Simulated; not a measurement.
# ErSe, r2SCAN: a self-consistent calculation at fixed positions

Program: an electronic-structure code (development build), plane waves with its own PAW datasets. The cell is a known structure type with other elements put in, at an estimated volume. It was generated, and needn't be a real material.

## Input

Lengths are in Å, energies in eV and positions fractional. Keys for the starting density, mixing and convergence are left out.

```yaml
crystal:
  lattice:
    - [0.0, 2.825367, 2.825367]
    - [2.825367, 0.0, 2.825367]
    - [2.825367, 2.825367, 0.0]
  atoms:
    - { symbol: Er, position: [0.0, 0.0, 0.0] }
    - { symbol: Se, position: [0.5, 0.5, 0.5] }
kpoints:
  mp_grid: { grid: [6, 6, 6], shift: [0.0, 0.0, 0.0] }
magnetization:
  spin_polarized: false
scf:
  occupations: { method: fermi_dirac }
  lower_state_search: standard
hamiltonian:
  pseudopotentials: { kind: paw }
  xc: r2scan
basis:
  ecutwfc: 500
```

## Result

- Free energy: -17579.2953 eV per cell, -8789.6477 eV per atom (its zero depends on the PAW datasets)
- Energy extrapolated to zero smearing: -17579.1148 eV per cell
- Valence electrons: 38
- k-points at the start of the run: 112 (the crystal's symmetry wasn't imposed)
- Spin: not polarised

Electrons near each atom are the smooth valence density's integral over a sphere (radii in Å: Er 1.40, Se 1.40). The spheres may overlap, only waves up to 11 Å⁻¹ are summed, and the values aren't ionic charges.

| Atom | Electrons |
|---|---|
| Er 1 | 20.09 |
| Se 2 | 15.28 |

Long-wave Fourier components of the smooth valence density, as its integral over the cell times exp(-iG·r), in electrons:

| h k l | d, Å | Re | Im |
|---|---|---|---|
| 0 0 1 | 3.263 | 3.80 | 0.00 |
| 0 1 0 | 3.263 | 3.80 | 0.00 |
| 1 0 0 | 3.263 | 3.80 | 0.00 |
| 1 1 1 | 3.263 | 3.80 | 0.00 |
| 0 1 1 | 2.825 | 24.5 | 0.00 |
| 1 0 1 | 2.825 | 24.5 | 0.00 |
| 1 1 0 | 2.825 | 24.5 | 0.00 |
| 0 1 -1 | 1.998 | 18.0 | 0.00 |
| 1 0 -1 | 1.998 | 18.0 | 0.00 |
| 1 1 2 | 1.998 | 18.0 | 0.00 |
| 1 2 1 | 1.998 | 18.0 | 0.00 |
| 1 -1 0 | 1.998 | 18.0 | 0.00 |
| 2 1 1 | 1.998 | 18.0 | 0.00 |
| 0 1 2 | 1.704 | 1.86 | 0.00 |

This state isn't known to be the ground state.
